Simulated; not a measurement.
# Ru3LuB2, PBEsol: a self-consistent calculation at fixed positions

Program: an electronic-structure code (development build), plane waves with its own PAW datasets. The cell is strained, with displaced atoms. It was generated, and needn't be a real material.

## Input

Lengths are in Å, energies in eV and positions fractional. Keys for the starting density, mixing and convergence are left out.

```yaml
crystal:
  lattice:
    - [2.812272, 4.764499, 0.022457]
    - [-2.850559, 4.786605, 0.012961]
    - [0.005266, 0.011339, 3.034758]
  atoms:
    - { symbol: Ru, position: [0.523391, 0.520428, 0.5343] }
    - { symbol: Ru, position: [0.528184, 0.022718, 0.363471] }
    - { symbol: Ru, position: [0.973871, 0.495121, 0.51096] }
    - { symbol: Lu, position: [0.03769, 0.980269, 0.985672] }
    - { symbol: B, position: [0.322894, 0.376402, 0.027641] }
    - { symbol: B, position: [0.676055, 0.625704, 0.967047] }
kpoints:
  mp_grid: { grid: [4, 4, 6], shift: [0.5, 0.0, 0.0] }
magnetization:
  spin_polarized: false
scf:
  occupations: { method: fermi_dirac }
  lower_state_search: "off"
hamiltonian:
  pseudopotentials: { kind: paw }
  xc: pbesol
basis:
  ecutwfc: 420
```

## Result

- Free energy: -32366.7213 eV per cell, -5394.4535 eV per atom (its zero depends on the PAW datasets)
- Energy extrapolated to zero smearing: -32366.6541 eV per cell
- Valence electrons: 79
- k-points at the start of the run: 48
- Spin: not polarised

Electrons near each atom are the smooth valence density's integral over a sphere (radii in Å: Ru 1.40, Lu 1.40, B 1.15). The spheres may overlap, only waves up to 11 Å⁻¹ are summed, and the values aren't ionic charges.

| Atom | Electrons |
|---|---|
| Ru 1 | 15.83 |
| Ru 2 | 15.25 |
| Ru 3 | 15.55 |
| Lu 4 | 22.91 |
| B 5 | 2.99 |
| B 6 | 3.67 |

Long-wave Fourier components of the smooth valence density, as its integral over the cell times exp(-iG·r), in electrons:

| h k l | d, Å | Re | Im |
|---|---|---|---|
| 0 1 0 | 4.888 | 4.81 | 2.06 |
| 1 0 0 | 4.854 | 5.69 | 1.40 |
| 1 1 0 | 4.775 | 6.96 | -4.35 |
| 0 0 1 | 3.035 | -5.62 | -2.99 |
| 1 -1 0 | 2.831 | 8.68 | -6.99 |
| 1 2 0 | 2.784 | 10.9 | 9.85 |
| 2 1 0 | 2.766 | 8.95 | -9.27 |
| 1 0 1 | 2.581 | 20.0 | -0.83 |
| 0 1 1 | 2.579 | 23.2 | -5.27 |
| 0 1 -1 | 2.577 | 26.4 | 9.09 |
| 1 1 1 | 2.570 | 23.2 | 8.78 |
| 1 0 -1 | 2.565 | 18.5 | -13.3 |
| 1 1 -1 | 2.553 | 16.9 | -8.03 |
| 0 2 0 | 2.444 | 37.0 | -0.15 |

This state isn't known to be the ground state.
